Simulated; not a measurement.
# N2Ti2I2, a composed functional: a self-consistent calculation at fixed positions

Program: an electronic-structure code (development build), plane waves with its own PAW datasets. The cell is strained, with displaced atoms. It was generated, and needn't be a real material.

## Input

Lengths are in Å, energies in eV and positions fractional. Keys for the starting density, mixing and convergence are left out.

```yaml
crystal:
  lattice:
    - [4.032984, -0.009359, -0.020499]
    - [-0.008348, 3.537105, -0.007251]
    - [-0.046579, -0.018474, 9.000092]
  atoms:
    - { symbol: "N", position: [0.943093, 0.925638, 0.929713] }
    - { symbol: "N", position: [0.474848, 0.537585, 0.088895] }
    - { symbol: Ti, position: [0.037433, 0.47754, 0.084358], spin: 1.0 }
    - { symbol: Ti, position: [0.488856, 0.009718, 0.908397], spin: 1.0 }
    - { symbol: I, position: [0.982719, 0.921808, 0.336779] }
    - { symbol: I, position: [0.520281, 0.535368, 0.669434] }
kpoints:
  mp_grid: { grid: [3, 3, 1], shift: [0, 0, 0] }
magnetization:
  spin_polarized: true
scf:
  occupations: { method: gaussian, width: 0.2422 }
hamiltonian:
  pseudopotentials: { kind: paw }
  xc:
    exchange: pbe
    correlation: pbe
    exx: { coeff: 0.206, omega: 0.111 }
basis:
  ecutwfc: 420
```

## Result

The hybrid ran on the mesh above. Its free energy and density were then corrected to a 5×5×2 mesh, by adding the change that a PBE run showed between the two meshes.

- Free energy: -20804.5823 eV per cell, -3467.4304 eV per atom (its zero depends on the PAW datasets)
- Valence electrons: 68
- k-points at the start of the run: 5
- Spin: collinear, with every site's spin moment under 0.01 μB

Electrons near each atom are the smooth valence density's integral over a sphere (radii in Å: N 1.02, Ti 1.40, I 1.40). The spheres may overlap, only waves up to 11 Å⁻¹ are summed, and the values aren't ionic charges.

| Atom | Electrons |
|---|---|
| N 1 | 4.87 |
| N 2 | 4.86 |
| Ti 3 | 11.34 |
| Ti 4 | 11.06 |
| I 5 | 15.12 |
| I 6 | 15.13 |

Long-wave Fourier components of the smooth valence density, as its integral over the cell times exp(-iG·r), in electrons:

| h k l | d, Å | Re | Im |
|---|---|---|---|
| 0 0 1 | 9.000 | 11.4 | 0.19 |
| 0 0 2 | 4.500 | -0.41 | 0.38 |
| 1 0 0 | 4.033 | -0.37 | 1.07 |
| 1 0 -1 | 3.694 | 1.48 | 22.3 |
| 1 0 1 | 3.666 | -2.18 | -27.7 |
| 0 1 0 | 3.537 | -1.33 | 9.06 |
| 0 1 -1 | 3.297 | -1.82 | 3.39 |
| 0 1 1 | 3.287 | 1.70 | -9.12 |
| 1 0 -2 | 3.019 | 4.13 | -12.1 |
| 0 0 3 | 3.000 | 19.5 | -1.44 |
| 1 0 2 | 2.988 | -0.64 | 8.55 |
| 0 1 -2 | 2.786 | 4.05 | -34.8 |
| 0 1 2 | 2.775 | -2.15 | 29.7 |
| 1 -1 0 | 2.665 | 10.9 | -0.06 |

This state isn't known to be the ground state.
